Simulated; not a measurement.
# KF6RhRb2, a composed functional: a self-consistent calculation at fixed positions

Program: an electronic-structure code (development build), plane waves with its own PAW datasets. The cell is strained, with displaced atoms. It was generated, and needn't be a real material.

## Input

Lengths are in Å, energies in eV and positions fractional. Keys for the starting density, mixing and convergence are left out.

```yaml
crystal:
  lattice:
    - [0.085307, 4.470683, 4.349236]
    - [4.423754, -0.003464, 4.438008]
    - [4.248119, 4.383819, 0.172171]
  atoms:
    - { symbol: K, position: [0.49438, 0.494249, 0.49671] }
    - { symbol: F, position: [0.750078, 0.211719, 0.222192] }
    - { symbol: F, position: [0.216287, 0.750734, 0.228262] }
    - { symbol: F, position: [0.188387, 0.765819, 0.796562] }
    - { symbol: F, position: [0.756383, 0.241104, 0.773887] }
    - { symbol: F, position: [0.220422, 0.208829, 0.793851] }
    - { symbol: F, position: [0.770755, 0.79987, 0.217604] }
    - { symbol: Rh, position: [0.98847, 0.002704, 0.027976] }
    - { symbol: Rb, position: [0.259159, 0.235126, 0.272948] }
    - { symbol: Rb, position: [0.781636, 0.711187, 0.753133] }
kpoints:
  mp_grid: { grid: [4, 4, 4], shift: [0.5, 0.5, 0.5] }
magnetization:
  spin_polarized: false
scf:
  occupations: { method: fermi_dirac, width: 0.0211 }
  lower_state_search: "off"
hamiltonian:
  pseudopotentials: { kind: paw }
  xc: { exchange: slater, correlation: pbe }
basis:
  ecutwfc: 420
```

## Result

- Free energy: -18673.6066 eV per cell, -1867.3607 eV per atom (its zero depends on the PAW datasets)
- Energy extrapolated to zero smearing: -18673.6066 eV per cell
- Valence electrons: 86
- k-points at the start of the run: 32
- Spin: not polarised

Electrons near each atom are the smooth valence density's integral over a sphere (radii in Å: K 1.40, F 0.96, Rh 1.40, Rb 1.40). The spheres may overlap, only waves up to 11 Å⁻¹ are summed, and the values aren't ionic charges.

| Atom | Electrons |
|---|---|
| K 1 | 7.98 |
| F 2 | 6.82 |
| F 3 | 6.68 |
| F 4 | 6.65 |
| F 5 | 6.62 |
| F 6 | 6.72 |
| F 7 | 6.75 |
| Rh 8 | 17.59 |
| Rb 9 | 7.43 |
| Rb 10 | 7.43 |

Long-wave Fourier components of the smooth valence density, as its integral over the cell times exp(-iG·r), in electrons:

| h k l | d, Å | Re | Im |
|---|---|---|---|
| 0 1 0 | 5.118 | 12.3 | -0.59 |
| 1 1 1 | 5.112 | 16.2 | -1.49 |
| 1 0 0 | 4.973 | 13.9 | 1.28 |
| 0 0 1 | 4.844 | 13.7 | -2.66 |
| 1 0 1 | 4.428 | 21.0 | 2.15 |
| 1 1 0 | 4.301 | 21.0 | 5.38 |
| 0 1 1 | 4.287 | 21.2 | -3.84 |
| 1 2 1 | 3.133 | 15.6 | -0.51 |
| 2 1 1 | 3.116 | 14.2 | 1.09 |
| 1 -1 0 | 3.114 | 14.0 | -2.91 |
| 0 1 -1 | 3.055 | 14.4 | 4.85 |
| 1 1 2 | 3.047 | 14.5 | -6.81 |
| 1 0 -1 | 2.948 | 14.3 | 0.12 |
| 1 -1 1 | 2.671 | 7.54 | -1.14 |

This state isn't known to be the ground state.
